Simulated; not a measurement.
# ReTi, PBE: a self-consistent calculation at fixed positions

Program: an electronic-structure code (development build), plane waves with its own PAW datasets. The cell matches entry 1523516 of the Crystallography Open Database, at 0.989 times its volume per atom.

## Input

Lengths are in Å, energies in eV and positions fractional. Keys for the starting density, mixing and convergence are left out.

```yaml
crystal:
  lattice:
    - [3.106526, 0.0, 0.0]
    - [0.0, 3.106526, 0.0]
    - [0.0, 0.0, 3.106526]
  atoms:
    - { symbol: Re, position: [0.0, 0.0, 0.0] }
    - { symbol: Ti, position: [0.5, 0.5, 0.5] }
kpoints:
  mp_grid: { grid: [6, 6, 6], shift: [0.5, 0.5, 0.5] }
magnetization:
  spin_polarized: false
scf:
  occupations: { method: fermi_dirac }
  lower_state_search: "off"
hamiltonian:
  pseudopotentials: { kind: paw }
  xc: pbe
basis:
  ecutwfc: 420
```

## Result

- Free energy: -13368.5149 eV per cell, -6684.2575 eV per atom (its zero depends on the PAW datasets)
- Energy extrapolated to zero smearing: -13368.4981 eV per cell
- Valence electrons: 27
- k-points at the start of the run: 10
- Spin: not polarised

Electrons near each atom are the smooth valence density's integral over a sphere (radii in Å: Re 1.40, Ti 1.40). The spheres may overlap, only waves up to 11 Å⁻¹ are summed, and the values aren't ionic charges.

| Atom | Electrons |
|---|---|
| Re 1 | 13.79 |
| Ti 2 | 11.40 |

Long-wave Fourier components of the smooth valence density, as its integral over the cell times exp(-iG·r), in electrons:

| h k l | d, Å | Re | Im |
|---|---|---|---|
| 0 0 1 | 3.107 | 1.01 | 0.00 |
| 0 1 0 | 3.107 | 1.01 | 0.00 |
| 1 0 0 | 3.107 | 1.01 | 0.00 |
| 0 1 1 | 2.197 | 10.7 | 0.00 |
| 0 1 -1 | 2.197 | 10.7 | 0.00 |
| 1 0 1 | 2.197 | 10.7 | 0.00 |
| 1 0 -1 | 2.197 | 10.7 | 0.00 |
| 1 1 0 | 2.197 | 10.7 | 0.00 |
| 1 -1 0 | 2.197 | 10.7 | 0.00 |
| 1 1 1 | 1.794 | -0.52 | 0.00 |
| 1 1 -1 | 1.794 | -0.52 | 0.00 |
| 1 -1 1 | 1.794 | -0.52 | 0.00 |
| 1 -1 -1 | 1.794 | -0.52 | 0.00 |
| 0 0 2 | 1.553 | 5.67 | 0.00 |

This state isn't known to be the ground state.
